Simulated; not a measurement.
# Sb2CdS4, r2SCAN: a self-consistent calculation at fixed positions

Program: an electronic-structure code (development build), plane waves with its own PAW datasets. The cell is a known structure type with other elements put in, then strained and with its atoms displaced. It was generated, and needn't be a real material.

## Input

Lengths are in Å, energies in eV and positions fractional. Keys for the starting density, mixing and convergence are left out.

```yaml
crystal:
  lattice:
    - [0.040559, 5.921092, 0.052593]
    - [5.930205, 0.040559, 0.034911]
    - [2.953845, 2.933316, -5.316906]
  atoms:
    - { symbol: Sb, position: [0.534498, 0.565158, 0.991189] }
    - { symbol: Sb, position: [0.698838, 0.256974, 0.509218] }
    - { symbol: Cd, position: [0.020045, 0.032237, 0.046486] }
    - { symbol: S, position: [0.379725, 0.349059, 0.732124] }
    - { symbol: S, position: [0.595118, 0.057633, 0.295653] }
    - { symbol: S, position: [0.962964, 0.841906, 0.702547] }
    - { symbol: S, position: [0.165135, 0.597023, 0.241871] }
kpoints:
  mp_grid: { grid: [4, 4, 4], shift: [0.0, 0.5, 0.5] }
magnetization:
  spin_polarized: false
scf:
  occupations: { method: fermi_dirac, width: 0.0421 }
  lower_state_search: "off"
hamiltonian:
  pseudopotentials: { kind: paw }
  xc: r2scan
basis:
  ecutwfc: 500
```

## Result

- Free energy: -24887.9651 eV per cell, -3555.4236 eV per atom (its zero depends on the PAW datasets)
- Energy extrapolated to zero smearing: -24887.9613 eV per cell
- Valence electrons: 74
- k-points at the start of the run: 32
- Spin: not polarised

Electrons near each atom are the smooth valence density's integral over a sphere (radii in Å: Sb 1.40, Cd 1.40, S 1.32). The spheres may overlap, only waves up to 11 Å⁻¹ are summed, and the values aren't ionic charges.

| Atom | Electrons |
|---|---|
| Sb 1 | 13.19 |
| Sb 2 | 13.30 |
| Cd 3 | 18.80 |
| S 4 | 5.68 |
| S 5 | 5.30 |
| S 6 | 5.18 |
| S 7 | 5.48 |

Long-wave Fourier components of the smooth valence density, as its integral over the cell times exp(-iG·r), in electrons:

| h k l | d, Å | Re | Im |
|---|---|---|---|
| 0 0 1 | 5.360 | 13.5 | -3.61 |
| 1 0 0 | 5.221 | 1.13 | 8.40 |
| 0 1 0 | 5.214 | 5.51 | -9.56 |
| 0 1 1 | 5.163 | 4.16 | 7.26 |
| 1 0 1 | 5.144 | 7.65 | -15.2 |
| 1 1 1 | 4.218 | 11.5 | -17.2 |
| 1 -1 0 | 4.161 | 15.7 | -1.52 |
| 1 1 0 | 3.349 | 29.7 | 4.18 |
| 1 -1 -1 | 3.294 | 26.2 | -0.20 |
| 1 1 2 | 3.282 | 28.3 | -26.2 |
| 1 -1 1 | 3.280 | 36.3 | 13.4 |
| 1 0 -1 | 3.083 | 7.95 | -5.55 |
| 0 1 -1 | 3.076 | 3.62 | 14.6 |
| 0 1 2 | 3.045 | 1.42 | -15.0 |

This state isn't known to be the ground state.
